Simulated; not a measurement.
# KH, PBE: a self-consistent calculation at fixed positions

Program: an electronic-structure code (development build), plane waves with its own PAW datasets. The cell is a known structure type with other elements put in, then strained and with its atoms displaced. It was generated, and needn't be a real material.

## Input

Lengths are in Å, energies in eV and positions fractional. Keys for the starting density, mixing and convergence are left out.

```yaml
crystal:
  lattice:
    - [0.02644, 2.883859, 2.904309]
    - [2.94615, 0.029465, 2.901284]
    - [2.982971, 2.917655, -0.007356]
  atoms:
    - { symbol: K, position: [0.982971, 0.989586, 0.103663] }
    - { symbol: H, position: [0.583195, 0.482355, 0.403025] }
kpoints:
  mp_grid: { grid: [5, 5, 5], shift: [0.5, 0.0, 0.0] }
magnetization:
  spin_polarized: false
scf:
  occupations: { method: fermi_dirac }
  lower_state_search: "off"
hamiltonian:
  pseudopotentials: { kind: paw }
  xc: pbe
basis:
  ecutwfc: 420
```

## Result

- Free energy: -1553.8947 eV per cell, -776.9473 eV per atom (its zero depends on the PAW datasets)
- Energy extrapolated to zero smearing: -1553.8947 eV per cell
- Valence electrons: 10
- k-points at the start of the run: 63
- Spin: not polarised

Electrons near each atom are the smooth valence density's integral over a sphere (radii in Å: K 1.40, H 0.66). The spheres may overlap, only waves up to 11 Å⁻¹ are summed, and the values aren't ionic charges.

| Atom | Electrons |
|---|---|
| K 1 | 7.85 |
| H 2 | 0.61 |

Long-wave Fourier components of the smooth valence density, as its integral over the cell times exp(-iG·r), in electrons:

| h k l | d, Å | Re | Im |
|---|---|---|---|
| 0 0 1 | 3.395 | 3.69 | -3.93 |
| 1 1 1 | 3.384 | 4.03 | -2.75 |
| 1 0 0 | 3.343 | 4.69 | 1.05 |
| 0 1 0 | 3.338 | 4.58 | 0.27 |
| 0 1 1 | 2.951 | 4.83 | -2.20 |
| 1 1 0 | 2.906 | 5.61 | 0.51 |
| 1 0 1 | 2.885 | 5.00 | -2.46 |
| 1 1 2 | 2.086 | 1.70 | -2.54 |
| 1 0 -1 | 2.074 | 2.50 | 1.74 |
| 1 2 1 | 2.067 | 3.32 | -1.11 |
| 0 1 -1 | 2.049 | 2.73 | 1.80 |
| 2 1 1 | 2.046 | 3.30 | -1.26 |
| 1 -1 0 | 2.041 | 3.43 | -0.15 |
| 0 1 2 | 1.786 | 0.70 | -2.51 |

This state isn't known to be the ground state.
